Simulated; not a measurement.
# SnH4, r2SCAN: a self-consistent calculation at fixed positions

Program: an electronic-structure code (development build), plane waves with its own PAW datasets. The system is an isolated atom, molecule or cluster in a periodic box.

## Input

Lengths are in Å, energies in eV and positions fractional. Keys for the starting density, mixing and convergence are left out.

```yaml
crystal:
  lattice:
    - [11.37612, 0.0, 0.0]
    - [0.0, 11.986563, 0.0]
    - [0.0, 0.0, 11.638033]
  atoms:
    - { symbol: Sn, position: [0.497148583, 0.50014331, 0.504266302] }
    - { symbol: H, position: [0.538461236, 0.616574568, 0.587437432] }
    - { symbol: H, position: [0.595999935, 0.544439689, 0.394908077] }
    - { symbol: H, position: [0.457402078, 0.383425432, 0.413200847] }
    - { symbol: H, position: [0.404000065, 0.454103714, 0.605091923] }
kpoints:
  mp_grid: { grid: [1, 1, 1], shift: [0.0, 0.0, 0.0] }
magnetization:
  spin_polarized: false
scf:
  occupations: { method: gaussian, width: 0.1615 }
  lower_state_search: "off"
hamiltonian:
  pseudopotentials: { kind: paw }
  xc: r2scan
basis:
  ecutwfc: 500
```

## Result

- Free energy: -6097.5719 eV per cell, -1219.5144 eV per atom (its zero depends on the PAW datasets)
- Energy extrapolated to zero smearing: -6097.5718 eV per cell
- Valence electrons: 18
- k-points at the start of the run: 1
- Spin: not polarised

Electrons near each atom are the smooth valence density's integral over a sphere (radii in Å: Sn 1.40, H 0.66). The spheres may overlap, only waves up to 11 Å⁻¹ are summed, and the values aren't ionic charges.

| Atom | Electrons |
|---|---|
| Sn 1 | 12.36 |
| H 2 | 0.67 |
| H 3 | 0.66 |
| H 4 | 0.66 |
| H 5 | 0.71 |

Long-wave Fourier components of the smooth valence density, as its integral over the cell times exp(-iG·r), in electrons:

| h k l | d, Å | Re | Im |
|---|---|---|---|
| 0 1 0 | 11.987 | -16.7 | 0.00 |
| 0 0 1 | 11.638 | -16.5 | 0.32 |
| 1 0 0 | 11.376 | -16.8 | -0.25 |
| 0 1 1 | 8.350 | 14.9 | -0.30 |
| 0 1 -1 | 8.350 | 15.8 | 0.31 |
| 1 1 0 | 8.252 | 14.8 | 0.22 |
| 1 -1 0 | 8.252 | 16.4 | 0.24 |
| 1 0 1 | 8.135 | 16.0 | -0.08 |
| 1 0 -1 | 8.135 | 14.9 | 0.55 |
| 1 1 1 | 6.731 | -13.9 | 0.10 |
| 1 1 -1 | 6.731 | -13.7 | -0.53 |
| 1 -1 1 | 6.731 | -16.2 | 0.07 |
| 1 -1 -1 | 6.731 | -14.1 | -0.52 |
| 0 2 0 | 5.993 | 13.4 | 0.00 |

This state isn't known to be the ground state.
